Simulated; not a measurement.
# Pr2Co2SiB, r2SCAN +U: a self-consistent calculation at fixed positions

Program: an electronic-structure code (development build), plane waves with its own PAW datasets. The cell is a known structure type with other elements put in, then strained and with its atoms displaced. It was generated, and needn't be a real material.

## Input

Lengths are in Å, energies in eV and positions fractional. Keys for the starting density, mixing and convergence are left out.

```yaml
crystal:
  lattice:
    - [-1.980847, 3.040606, 4.448732]
    - [3.982481, -0.005651, 0.013095]
    - [1.972226, 3.018108, -4.437288]
  atoms:
    - { symbol: Pr, position: [0.298775, 0.812683, 0.685534] }
    - { symbol: Pr, position: [0.687802, 0.194735, 0.303482] }
    - { symbol: Co, position: [0.801448, 0.499326, 0.793373] }
    - { symbol: Co, position: [0.200991, 0.49749, 0.198238] }
    - { symbol: Si, position: [0.004616, 0.99575, 0.998746] }
    - { symbol: B, position: [0.503011, 0.498107, 0.503338] }
kpoints:
  mp_grid: { grid: [4, 5, 4], shift: [0.5, 0.5, 0.0] }
magnetization:
  spin_polarized: true
scf:
  occupations: { method: fermi_dirac }
hamiltonian:
  pseudopotentials: { kind: paw }
  xc: r2scan
  hubbard:
    projectors: all-electron-ortho-atomic
    sites: [{ species: Pr, l: f, u_eff: 3.87 }]
basis:
  ecutwfc: 500
```

## Result

- Free energy: -24957.6565 eV per cell, -4159.6094 eV per atom (its zero depends on the PAW datasets)
- Energy extrapolated to zero smearing: -24957.6003 eV per cell
- Valence electrons: 67
- k-points at the start of the run: 40
- Spin: collinear
- Total spin moment of the cell: about 4.1 μB

Electrons near each atom are the smooth valence density's integral over a sphere (radii in Å: Pr 1.40, Co 1.39, Si 1.40, B 1.15). The spheres may overlap, only waves up to 11 Å⁻¹ are summed, and the values aren't ionic charges. The spin moments are the program's own, from other spheres that don't overlap.

| Atom | Electrons | Spin moment, μB |
|---|---|---|
| Pr 1 | 10.45 | 2.00 |
| Pr 2 | 10.45 | 2.00 |
| Co 3 | 17.29 | -0.15 |
| Co 4 | 17.25 | -0.20 |
| Si 5 | 3.58 | -0.01 |
| B 6 | 3.38 | 0.01 |

Long-wave Fourier components of the smooth valence density, as its integral over the cell times exp(-iG·r), in electrons:

| h k l | d, Å | Re | Im |
|---|---|---|---|
| 1 0 0 | 5.017 | 3.32 | -0.38 |
| 0 0 1 | 4.999 | 2.44 | 0.07 |
| 1 0 -1 | 4.449 | 21.3 | -1.20 |
| 0 1 0 | 3.644 | -22.7 | -0.37 |
| 1 -1 -1 | 3.626 | -22.9 | 1.28 |
| 1 -1 0 | 3.332 | -17.8 | -0.84 |
| 0 1 1 | 3.324 | -17.6 | -0.40 |
| 1 0 1 | 3.029 | -6.96 | 0.39 |
| 1 1 0 | 2.672 | 1.49 | 0.11 |
| 0 1 -1 | 2.672 | 1.99 | -0.23 |
| 2 0 -1 | 2.668 | 15.4 | 0.06 |
| 2 -1 -1 | 2.663 | 1.45 | 0.79 |
| 1 0 -2 | 2.660 | 14.3 | -0.68 |
| 1 -1 -2 | 2.653 | 2.17 | 0.39 |

This state isn't known to be the ground state. An open f shell has many self-consistent states, and a run often ends in a higher one.
